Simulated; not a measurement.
# Cs4O12N4, r2SCAN: a self-consistent calculation at fixed positions

Program: an electronic-structure code (development build), plane waves with its own PAW datasets. The cell is a crystal's, with a point defect. It was generated, and needn't be a real material.

## Input

Lengths are in Å, energies in eV and positions fractional. Keys for the starting density, mixing and convergence are left out.

```yaml
crystal:
  lattice:
    - [5.960091, 0.020014, 0.002935]
    - [0.020137, 5.267581, 5.071841]
    - [-0.015131, -5.241008, 5.044387]
  atoms:
    - { symbol: Cs, position: [0.009728, 0.542908, 0.042098] }
    - { symbol: Cs, position: [0.992907, 0.049983, 0.542253] }
    - { symbol: Cs, position: [0.500549, 0.196315, 0.211393] }
    - { symbol: Cs, position: [0.495025, 0.690549, 0.69525] }
    - { symbol: O, position: [0.987125, 0.007193, 0.003742] }
    - { symbol: "N", position: [0.000263, 0.501935, 0.50113] }
    - { symbol: "N", position: [0.506373, 0.756521, 0.254596] }
    - { symbol: "N", position: [0.488492, 0.251699, 0.749266] }
    - { symbol: O, position: [0.185701, 0.44822, 0.420496] }
    - { symbol: O, position: [0.189807, 0.947724, 0.956381] }
    - { symbol: O, position: [0.809789, 0.449027, 0.44058] }
    - { symbol: "N", position: [0.816968, 0.924616, 0.939005] }
    - { symbol: O, position: [0.674595, 0.80693, 0.325728] }
    - { symbol: O, position: [0.663663, 0.310285, 0.813845] }
    - { symbol: O, position: [0.320692, 0.805517, 0.316999] }
    - { symbol: O, position: [0.320281, 0.321122, 0.81661] }
    - { symbol: O, position: [0.991544, 0.119871, 0.137063] }
    - { symbol: O, position: [0.001865, 0.622303, 0.618171] }
    - { symbol: O, position: [0.485395, 0.626089, 0.137745] }
    - { symbol: O, position: [0.499528, 0.12985, 0.632922] }
kpoints:
  mp_grid: { grid: [3, 3, 3], shift: [0.5, 0.0, 0.0] }
magnetization:
  spin_polarized: false
scf:
  occupations: { method: fermi_dirac, width: 0.0402 }
  lower_state_search: "off"
hamiltonian:
  pseudopotentials: { kind: paw }
  xc: r2scan
basis:
  ecutwfc: 500
```

## Result

- Free energy: -31086.7115 eV per cell, -1554.3356 eV per atom (its zero depends on the PAW datasets)
- Energy extrapolated to zero smearing: -31086.7115 eV per cell
- Valence electrons: 128
- k-points at the start of the run: 14
- Spin: not polarised

Electrons near each atom are the smooth valence density's integral over a sphere (radii in Å: Cs 1.40, O 0.95, N 1.02). The spheres may overlap, only waves up to 11 Å⁻¹ are summed, and the values aren't ionic charges.

| Atom | Electrons |
|---|---|
| Cs 1 | 6.71 |
| Cs 2 | 6.71 |
| Cs 3 | 6.71 |
| Cs 4 | 6.72 |
| O 5 | 6.62 |
| N 6 | 6.71 |
| N 7 | 7.05 |
| N 8 | 7.21 |
| O 9 | 5.89 |
| O 10 | 5.84 |
| O 11 | 5.96 |
| N 12 | 5.26 |
| O 13 | 6.17 |
| O 14 | 6.11 |
| O 15 | 6.04 |
| O 16 | 6.10 |
| O 17 | 6.03 |
| O 18 | 6.12 |
| O 19 | 6.00 |
| O 20 | 6.12 |

Long-wave Fourier components of the smooth valence density, as the integral over the cell of the density times exp(-iG·r), in electrons:

| h k l | d, Å | Re | Im |
|---|---|---|---|
| 0 1 0 | 7.307 | -1.18 | 0.01 |
| 0 0 1 | 7.269 | -1.31 | -2.24 |
| 1 0 0 | 5.960 | -1.12 | -1.68 |
| 0 1 -1 | 5.254 | -0.18 | -0.57 |
| 0 1 1 | 5.058 | 28.7 | -3.48 |
| 1 1 0 | 4.631 | 1.40 | 0.85 |
| 1 0 -1 | 4.618 | 1.53 | -0.88 |
| 1 -1 0 | 4.606 | 0.68 | 0.53 |
| 1 0 1 | 4.600 | 0.86 | -3.10 |
| 1 1 -1 | 3.954 | 33.3 | 1.11 |
| 1 -1 1 | 3.928 | 33.8 | -0.03 |
| 1 1 1 | 3.858 | -0.51 | 0.78 |
| 1 -1 -1 | 3.855 | -1.90 | -2.49 |
| 0 2 0 | 3.654 | 1.62 | -4.18 |

This state isn't known to be the ground state.
